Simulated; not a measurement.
# La6Sb2O6, a composed functional: a self-consistent calculation at fixed positions

Program: an electronic-structure code (development build), plane waves with its own PAW datasets. The cell is a slab in vacuum. It was generated, and needn't be a real material.

## Input

Lengths are in Å, energies in eV and positions fractional. Keys for the starting density, mixing and convergence are left out.

```yaml
crystal:
  lattice:
    - [9.462937, 0.0, 0.0]
    - [-4.542066, 11.667538, 0.0]
    - [0.0, 0.0, 13.918871]
  atoms:
    - { symbol: La, position: [0.627226, 0.519455, 0.084134] }
    - { symbol: La, position: [0.220449, 0.443687, 0.01837] }
    - { symbol: La, position: [0.620723, 0.060662, 0.074033] }
    - { symbol: La, position: [0.215755, 0.88423, 0.020606] }
    - { symbol: La, position: [0.439644, 0.727775, 0.165113] }
    - { symbol: La, position: [0.079559, 0.147148, 0.138633] }
    - { symbol: Sb, position: [0.470606, 0.239001, 0.186583] }
    - { symbol: Sb, position: [0.052787, 0.625071, 0.126302] }
    - { symbol: O, position: [0.401654, 0.525163, 0.137908] }
    - { symbol: O, position: [0.114043, 0.35158, 0.163301] }
    - { symbol: O, position: [0.81085, 0.116717, 0.189742] }
    - { symbol: O, position: [0.69524, 0.748456, 0.117396] }
    - { symbol: O, position: [0.421414, 0.911347, 0.162701] }
    - { symbol: O, position: [0.090106, 0.950801, 0.154943] }
kpoints:
  mp_grid: { grid: [2, 2, 1], shift: [0.0, 0.5, 0.0] }
magnetization:
  spin_polarized: false
scf:
  occupations: { method: fermi_dirac }
  lower_state_search: "off"
hamiltonian:
  pseudopotentials: { kind: paw }
  xc: { exchange: r2scan, correlation: pbesol }
basis:
  ecutwfc: 500
```

## Result

- Free energy: -54087.8806 eV per cell, -3863.4200 eV per atom (its zero depends on the PAW datasets)
- Energy extrapolated to zero smearing: -54087.7824 eV per cell
- Valence electrons: 132
- k-points at the start of the run: 2
- Spin: not polarised

Electrons near each atom are the smooth valence density's integral over a sphere (radii in Å: La 1.40, Sb 1.40, O 0.95). The spheres may overlap, only waves up to 11 Å⁻¹ are summed, and the values aren't ionic charges.

| Atom | Electrons |
|---|---|
| La 1 | 8.08 |
| La 2 | 8.18 |
| La 3 | 8.15 |
| La 4 | 8.08 |
| La 5 | 8.16 |
| La 6 | 8.06 |
| Sb 7 | 12.96 |
| Sb 8 | 12.99 |
| O 9 | 5.67 |
| O 10 | 5.52 |
| O 11 | 5.53 |
| O 12 | 5.48 |
| O 13 | 5.58 |
| O 14 | 5.48 |

Long-wave Fourier components of the smooth valence density, as its integral over the cell times exp(-iG·r), in electrons:

| h k l | d, Å | Re | Im |
|---|---|---|---|
| 0 0 1 | 13.919 | 86.3 | -83.3 |
| 0 1 0 | 11.668 | -1.38 | 1.42 |
| 0 1 1 | 8.942 | -7.18 | 4.37 |
| 0 1 -1 | 8.942 | -0.86 | 8.08 |
| 1 0 0 | 8.818 | -10.8 | -22.5 |
| 1 -1 0 | 8.719 | -3.02 | 4.62 |
| 1 0 1 | 7.449 | -14.3 | -7.23 |
| 1 0 -1 | 7.449 | 5.53 | -25.2 |
| 1 -1 1 | 7.389 | 0.61 | 3.17 |
| 1 -1 -1 | 7.389 | -5.91 | 3.04 |
| 0 0 2 | 6.959 | -1.64 | -90.6 |
| 1 1 0 | 6.057 | 1.55 | 8.56 |
| 0 1 2 | 5.977 | -2.77 | 13.1 |
| 0 1 -2 | 5.977 | -11.1 | 8.78 |

This state isn't known to be the ground state.
